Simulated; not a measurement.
# Cs6Hg2O2, PBE: a self-consistent calculation at fixed positions

Program: an electronic-structure code (development build), plane waves with its own PAW datasets. The cell is a known structure type with other elements put in, at an estimated volume. It was generated, and needn't be a real material.

## Input

Lengths are in Å, energies in eV and positions fractional. Keys for the starting density, mixing and convergence are left out.

```yaml
crystal:
  lattice:
    - [3.860149, 6.685973, 0.0]
    - [-3.860149, 6.685973, 0.0]
    - [0.0, 0.0, 6.870344]
  atoms:
    - { symbol: Cs, position: [0.16078, 0.16078, 0.25] }
    - { symbol: Cs, position: [0.83922, 0.32156, 0.75] }
    - { symbol: Cs, position: [0.67844, 0.16078, 0.25] }
    - { symbol: Cs, position: [0.83922, 0.83922, 0.75] }
    - { symbol: Cs, position: [0.16078, 0.67844, 0.25] }
    - { symbol: Cs, position: [0.32156, 0.83922, 0.75] }
    - { symbol: Hg, position: [0.66667, 0.66666, 0.25] }
    - { symbol: Hg, position: [0.33333, 0.33334, 0.75] }
    - { symbol: O, position: [0.0, 0.0, 0.0] }
    - { symbol: O, position: [0.0, 0.0, 0.5] }
kpoints:
  mp_grid: { grid: [3, 3, 3], shift: [0.0, 0.0, 0.0] }
magnetization:
  spin_polarized: false
scf:
  occupations: { method: fermi_dirac }
  lower_state_search: "off"
hamiltonian:
  pseudopotentials: { kind: paw }
  xc: pbe
basis:
  ecutwfc: 420
```

## Result

- Free energy: -62787.4040 eV per cell, -6278.7404 eV per atom (its zero depends on the PAW datasets)
- Energy extrapolated to zero smearing: -62787.2982 eV per cell
- Valence electrons: 106
- k-points at the start of the run: 6
- Spin: not polarised

Electrons near each atom are the smooth valence density's integral over a sphere (radii in Å: Cs 1.40, Hg 1.40, O 0.95). The spheres may overlap, only waves up to 11 Å⁻¹ are summed, and the values aren't ionic charges.

| Atom | Electrons |
|---|---|
| Cs 1 | 6.73 |
| Cs 2 | 6.73 |
| Cs 3 | 6.73 |
| Cs 4 | 6.73 |
| Cs 5 | 6.73 |
| Cs 6 | 6.73 |
| Hg 7 | 18.53 |
| Hg 8 | 18.53 |
| O 9 | 5.56 |
| O 10 | 5.56 |

Long-wave Fourier components of the smooth valence density, as its integral over the cell times exp(-iG·r), in electrons:

| h k l | d, Å | Re | Im |
|---|---|---|---|
| 0 1 0 | 6.686 | 2.65 | 0.00 |
| 1 0 0 | 6.686 | 2.65 | 0.00 |
| 1 1 0 | 6.686 | 2.65 | 0.00 |
| 0 1 1 | 4.792 | 19.5 | 0.00 |
| 0 1 -1 | 4.792 | -19.5 | 0.00 |
| 1 0 1 | 4.792 | 19.5 | 0.00 |
| 1 0 -1 | 4.792 | -19.5 | 0.00 |
| 1 1 1 | 4.792 | -19.5 | 0.00 |
| 1 1 -1 | 4.792 | 19.5 | 0.00 |
| 1 2 0 | 3.860 | 31.6 | 0.00 |
| 1 -1 0 | 3.860 | 31.6 | 0.00 |
| 2 1 0 | 3.860 | 31.6 | 0.00 |
| 0 0 2 | 3.435 | -40.6 | 0.00 |
| 0 2 0 | 3.343 | -14.5 | 0.00 |

This state isn't known to be the ground state.
